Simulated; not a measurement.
# Cu8Dy8, PBE: a self-consistent calculation at fixed positions

Program: an electronic-structure code (development build), plane waves with its own PAW datasets. The cell is strained, with displaced atoms. It was generated, and needn't be a real material.

## Input

Lengths are in Å, energies in eV and positions fractional. Keys for the starting density, mixing and convergence are left out.

```yaml
crystal:
  lattice:
    - [7.09147, 0.013272, 0.086145]
    - [0.013272, 7.152766, -0.037338]
    - [0.086145, -0.037338, 7.223507]
  atoms:
    - { symbol: Cu, position: [0.999213, 0.006432, 0.99604] }
    - { symbol: Cu, position: [0.985835, 0.012018, 0.50412] }
    - { symbol: Cu, position: [0.998595, 0.488766, 0.999046] }
    - { symbol: Cu, position: [0.00398, 0.502003, 0.499571] }
    - { symbol: Cu, position: [0.492631, 0.994794, 0.993253] }
    - { symbol: Cu, position: [0.500668, 0.009818, 0.499621] }
    - { symbol: Cu, position: [0.498889, 0.493227, 0.005795] }
    - { symbol: Cu, position: [0.497252, 0.496747, 0.506585] }
    - { symbol: Dy, position: [0.246438, 0.24239, 0.25054] }
    - { symbol: Dy, position: [0.242613, 0.240191, 0.750006] }
    - { symbol: Dy, position: [0.255135, 0.753518, 0.268911] }
    - { symbol: Dy, position: [0.246113, 0.752859, 0.748695] }
    - { symbol: Dy, position: [0.745846, 0.25422, 0.246252] }
    - { symbol: Dy, position: [0.742924, 0.261752, 0.75385] }
    - { symbol: Dy, position: [0.761257, 0.752434, 0.247284] }
    - { symbol: Dy, position: [0.742169, 0.755025, 0.749805] }
kpoints:
  mp_grid: { grid: [3, 3, 3], shift: [0.5, 0.0, 0.5] }
magnetization:
  spin_polarized: false
scf:
  occupations: { method: fermi_dirac }
  lower_state_search: "off"
hamiltonian:
  pseudopotentials: { kind: paw }
  xc: pbe
basis:
  ecutwfc: 420
```

## Result

- Free energy: -137819.3285 eV per cell, -8613.7080 eV per atom (its zero depends on the PAW datasets)
- Energy extrapolated to zero smearing: -137816.2037 eV per cell
- Valence electrons: 312
- k-points at the start of the run: 14
- Spin: not polarised

Electrons near each atom are the smooth valence density's integral over a sphere (radii in Å: Cu 1.40, Dy 1.40). The spheres may overlap, only waves up to 11 Å⁻¹ are summed, and the values aren't ionic charges.

| Atom | Electrons |
|---|---|
| Cu 1 | 18.37 |
| Cu 2 | 18.37 |
| Cu 3 | 18.36 |
| Cu 4 | 18.36 |
| Cu 5 | 18.37 |
| Cu 6 | 18.38 |
| Cu 7 | 18.36 |
| Cu 8 | 18.36 |
| Dy 9 | 17.94 |
| Dy 10 | 17.94 |
| Dy 11 | 17.92 |
| Dy 12 | 17.94 |
| Dy 13 | 17.94 |
| Dy 14 | 17.93 |
| Dy 15 | 17.93 |
| Dy 16 | 17.94 |

Long-wave Fourier components of the smooth valence density, as its integral over the cell times exp(-iG·r), in electrons:

| h k l | d, Å | Re | Im |
|---|---|---|---|
| 0 0 1 | 7.222 | -1.22 | 1.93 |
| 0 1 0 | 7.152 | 1.70 | -4.72 |
| 1 0 0 | 7.090 | 0.16 | 0.15 |
| 1 0 1 | 5.121 | 0.25 | 0.86 |
| 0 1 -1 | 5.109 | 0.16 | -3.24 |
| 0 1 1 | 5.056 | -0.14 | -1.10 |
| 1 1 0 | 5.045 | 0.28 | -2.94 |
| 1 -1 0 | 5.026 | -0.13 | -0.64 |
| 1 0 -1 | 4.999 | 0.06 | 2.45 |
| 1 -1 1 | 4.173 | 1.08 | -0.87 |
| 1 1 1 | 4.155 | 0.42 | -4.48 |
| 1 1 -1 | 4.117 | -3.09 | -5.12 |
| 1 -1 -1 | 4.079 | 2.14 | -1.20 |
| 0 0 2 | 3.611 | 12.2 | 1.92 |

This state isn't known to be the ground state.
